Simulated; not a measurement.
# F6CdSnIn, r2SCAN: a self-consistent calculation at fixed positions

Program: an electronic-structure code (development build), plane waves with its own PAW datasets. The cell is a crystal's, with a point defect. It was generated, and needn't be a real material.

## Input

Lengths are in Å, energies in eV and positions fractional. Keys for the starting density, mixing and convergence are left out.

```yaml
crystal:
  lattice:
    - [5.723379, 0.015738, 0.068381]
    - [-2.848059, 4.978405, -0.012083]
    - [0.052333, -3.30125, 4.96841]
  atoms:
    - { symbol: F, position: [0.418975, 0.224467, 0.248083] }
    - { symbol: F, position: [0.02044, 0.446531, 0.252749] }
    - { symbol: F, position: [0.810307, 0.833959, 0.249628] }
    - { symbol: F, position: [0.568835, 0.760844, 0.752163] }
    - { symbol: F, position: [0.977689, 0.542057, 0.743817] }
    - { symbol: F, position: [0.173713, 0.154531, 0.746327] }
    - { symbol: Cd, position: [0.498756, 0.990693, 0.494131] }
    - { symbol: Sn, position: [0.004924, 0.99899, 0.005558] }
    - { symbol: In, position: [0.796431, 0.568862, 0.493194] }
kpoints:
  mp_grid: { grid: [4, 4, 4], shift: [0.0, 0.5, 0.5] }
magnetization:
  spin_polarized: false
scf:
  occupations: { method: cold, width: 0.1519 }
  lower_state_search: "off"
hamiltonian:
  pseudopotentials: { kind: paw }
  xc: r2scan
basis:
  ecutwfc: 500
```

## Result

- Free energy: -24776.5356 eV per cell, -2752.9484 eV per atom (its zero depends on the PAW datasets)
- Energy extrapolated to zero smearing: -24776.5341 eV per cell
- Valence electrons: 89
- k-points at the start of the run: 32
- Spin: not polarised

Electrons near each atom are the smooth valence density's integral over a sphere (radii in Å: F 0.96, Cd 1.40, Sn 1.40, In 1.40). The spheres may overlap, only waves up to 11 Å⁻¹ are summed, and the values aren't ionic charges.

| Atom | Electrons |
|---|---|
| F 1 | 6.79 |
| F 2 | 6.76 |
| F 3 | 6.71 |
| F 4 | 6.70 |
| F 5 | 6.78 |
| F 6 | 6.69 |
| Cd 7 | 18.52 |
| Sn 8 | 12.28 |
| In 9 | 11.88 |

Long-wave Fourier components of the smooth valence density, as its integral over the cell times exp(-iG·r), in electrons:

| h k l | d, Å | Re | Im |
|---|---|---|---|
| 0 0 1 | 4.982 | -16.4 | -1.21 |
| 1 0 0 | 4.756 | 3.49 | 8.94 |
| 0 1 -1 | 4.717 | 8.68 | -3.86 |
| 1 -1 0 | 4.677 | 1.07 | -8.76 |
| 0 1 0 | 4.165 | 13.6 | 4.80 |
| 1 -1 1 | 4.160 | 19.7 | 8.31 |
| 1 0 -1 | 4.093 | 18.1 | -9.37 |
| 1 0 1 | 3.025 | 22.8 | -6.73 |
| 0 1 -2 | 2.977 | 18.5 | 3.89 |
| 1 -1 -1 | 2.959 | 24.9 | 6.18 |
| 1 1 -1 | 2.881 | 10.1 | 4.30 |
| 1 -2 1 | 2.868 | 12.0 | -7.09 |
| 2 -1 0 | 2.861 | 14.2 | -2.00 |
| 1 -1 2 | 2.578 | -8.50 | -7.80 |

This state isn't known to be the ground state.
